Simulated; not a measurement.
# Mg2Ge2O6, a composed functional: a self-consistent calculation at fixed positions

Program: an electronic-structure code (development build), plane waves with its own PAW datasets. The cell is a known structure type with other elements put in, at an estimated volume. It was generated, and needn't be a real material.

## Input

Lengths are in Å, energies in eV and positions fractional. Keys for the starting density, mixing and convergence are left out.

```yaml
crystal:
  lattice:
    - [0.0, -2.969071, 4.331681]
    - [2.45128, -1.675289, -4.331681]
    - [3.174114, 1.675289, 4.331681]
  atoms:
    - { symbol: Mg, position: [0.6383, 0.3617, 0.0851] }
    - { symbol: Mg, position: [0.3617, 0.6383, 0.9149] }
    - { symbol: Ge, position: [0.8488, 0.1512, 0.4536] }
    - { symbol: Ge, position: [0.1512, 0.8488, 0.5464] }
    - { symbol: O, position: [0.04, 0.557, 0.744] }
    - { symbol: O, position: [0.443, 0.227, 0.744] }
    - { symbol: O, position: [0.773, 0.96, 0.744] }
    - { symbol: O, position: [0.96, 0.443, 0.256] }
    - { symbol: O, position: [0.557, 0.773, 0.256] }
    - { symbol: O, position: [0.227, 0.04, 0.256] }
kpoints:
  mp_grid: { grid: [3, 3, 2], shift: [0, 0, 0] }
magnetization:
  spin_polarized: false
scf:
  occupations: { method: fermi_dirac }
hamiltonian:
  pseudopotentials: { kind: paw }
  xc: { preset: r2scan0, exx: 0.327 }
basis:
  ecutwfc: 500
```

## Result

The hybrid ran on the mesh above. Its free energy and density were then corrected to a 4×4×4 mesh, by adding the change that an r2SCAN run showed between the two meshes.

- Free energy: -15869.1998 eV per cell, -1586.9200 eV per atom (its zero depends on the PAW datasets)
- Valence electrons: 84
- k-points at the start of the run: 10
- Spin: not polarised

Electrons near each atom are the smooth valence density's integral over a sphere (radii in Å: Mg 1.40, Ge 1.40, O 0.95). The spheres may overlap, only waves up to 11 Å⁻¹ are summed, and the values aren't ionic charges.

| Atom | Electrons |
|---|---|
| Mg 1 | 9.31 |
| Mg 2 | 9.31 |
| Ge 3 | 13.24 |
| Ge 4 | 13.24 |
| O 5 | 5.73 |
| O 6 | 5.73 |
| O 7 | 5.73 |
| O 8 | 5.73 |
| O 9 | 5.73 |
| O 10 | 5.73 |

Long-wave Fourier components of the smooth valence density, as its integral over the cell times exp(-iG·r), in electrons:

| h k l | d, Å | Re | Im |
|---|---|---|---|
| 0 0 1 | 4.738 | -8.84 | 0.00 |
| 0 1 0 | 4.332 | 4.34 | 0.00 |
| 1 0 0 | 4.332 | 4.34 | 0.00 |
| 1 -1 1 | 4.332 | 4.34 | 0.00 |
| 0 1 -1 | 3.831 | -13.5 | 0.00 |
| 1 0 1 | 3.831 | -13.5 | 0.00 |
| 1 -1 0 | 3.831 | -13.5 | 0.00 |
| 1 0 -1 | 2.800 | -24.0 | 0.00 |
| 1 -1 2 | 2.800 | -24.0 | 0.00 |
| 0 1 1 | 2.800 | -24.0 | 0.00 |
| 1 1 0 | 2.626 | 19.2 | 0.00 |
| 1 -2 1 | 2.626 | 19.2 | 0.00 |
| 2 -1 1 | 2.626 | 19.2 | 0.00 |
| 0 1 -2 | 2.411 | 4.16 | 0.00 |

This state isn't known to be the ground state.
